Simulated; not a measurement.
# Cu2SN2, LDA +U with spin-orbit coupling: a self-consistent calculation at fixed positions

Program: an electronic-structure code (development build), plane waves with its own PAW datasets. The cell is a known structure type with other elements put in, at an estimated volume. It was generated, and needn't be a real material.

## Input

Lengths are in Å, energies in eV and positions fractional. Keys for the starting density, mixing and convergence are left out.

```yaml
crystal:
  lattice:
    - [1.714079, 2.96887, 0.0]
    - [-1.714079, 2.96887, 0.0]
    - [0.0, 0.0, 6.097462]
  atoms:
    - { symbol: Cu, position: [0.6667, 0.6666, 0.2793], spin: 1, spin_axis: [0.0, 0.0, 1.0] }
    - { symbol: Cu, position: [0.3333, 0.3334, 0.7207], spin: 1, spin_axis: [0.0, 0.0, 1.0] }
    - { symbol: S, position: [0.0, 0.0, 0.0] }
    - { symbol: "N", position: [0.6667, 0.6666, 0.6287] }
    - { symbol: "N", position: [0.3333, 0.3334, 0.3713] }
kpoints:
  mp_grid: { grid: [6, 6, 3], shift: [0.0, 0.0, 0.0] }
magnetization:
  noncollinear: true
  spin_orbit: true
scf:
  occupations: { method: fermi_dirac }
hamiltonian:
  pseudopotentials: { kind: paw_fr }
  xc: lda
  hubbard:
    projectors: all-electron-ortho-atomic
    sites: [{ species: Cu, l: d, u_eff: 3.7 }]
basis:
  ecutwfc: 420
```

## Result

- Free energy: -14721.7701 eV per cell, -2944.3540 eV per atom (its zero depends on the PAW datasets)
- Energy extrapolated to zero smearing: -14721.7221 eV per cell
- Valence electrons: 54
- k-points at the start of the run: 34
- Spin: spinor wavefunctions, with every site's spin moment under 0.01 μB

Electrons near each atom are the smooth valence density's integral over a sphere (radii in Å: Cu 1.40, S 1.32, N 1.02). The spheres may overlap, only waves up to 11 Å⁻¹ are summed, and the values aren't ionic charges.

| Atom | Electrons |
|---|---|
| Cu 1 | 18.80 |
| Cu 2 | 18.80 |
| S 3 | 5.06 |
| N 4 | 4.47 |
| N 5 | 4.47 |

Eigenvalues of the Hubbard occupation matrices (spin and orbital together):

- Cu 1 3d: 0.92 0.92 0.93 0.93 0.93 0.93 0.99 0.99 0.99 0.99
- Cu 2 3d: 0.92 0.92 0.93 0.93 0.93 0.93 0.99 0.99 0.99 0.99

Long-wave Fourier components of the smooth valence density, as its integral over the cell times exp(-iG·r), in electrons:

| h k l | d, Å | Re | Im |
|---|---|---|---|
| 0 0 1 | 6.098 | -7.83 | 0.00 |
| 0 0 2 | 3.049 | -25.0 | 0.00 |
| 0 1 0 | 2.969 | -15.2 | 0.00 |
| 1 0 0 | 2.969 | -15.2 | 0.00 |
| 1 1 0 | 2.969 | -15.2 | 0.00 |
| 0 1 1 | 2.669 | 26.2 | 0.00 |
| 0 1 -1 | 2.669 | -13.2 | 0.00 |
| 1 0 1 | 2.669 | 26.2 | 0.00 |
| 1 0 -1 | 2.669 | -13.2 | 0.00 |
| 1 1 1 | 2.669 | -13.2 | 0.00 |
| 1 1 -1 | 2.669 | 26.2 | 0.00 |
| 0 1 2 | 2.127 | 8.52 | 0.00 |
| 0 1 -2 | 2.127 | 16.0 | 0.00 |
| 1 1 2 | 2.127 | 16.0 | 0.00 |

This state isn't known to be the ground state.
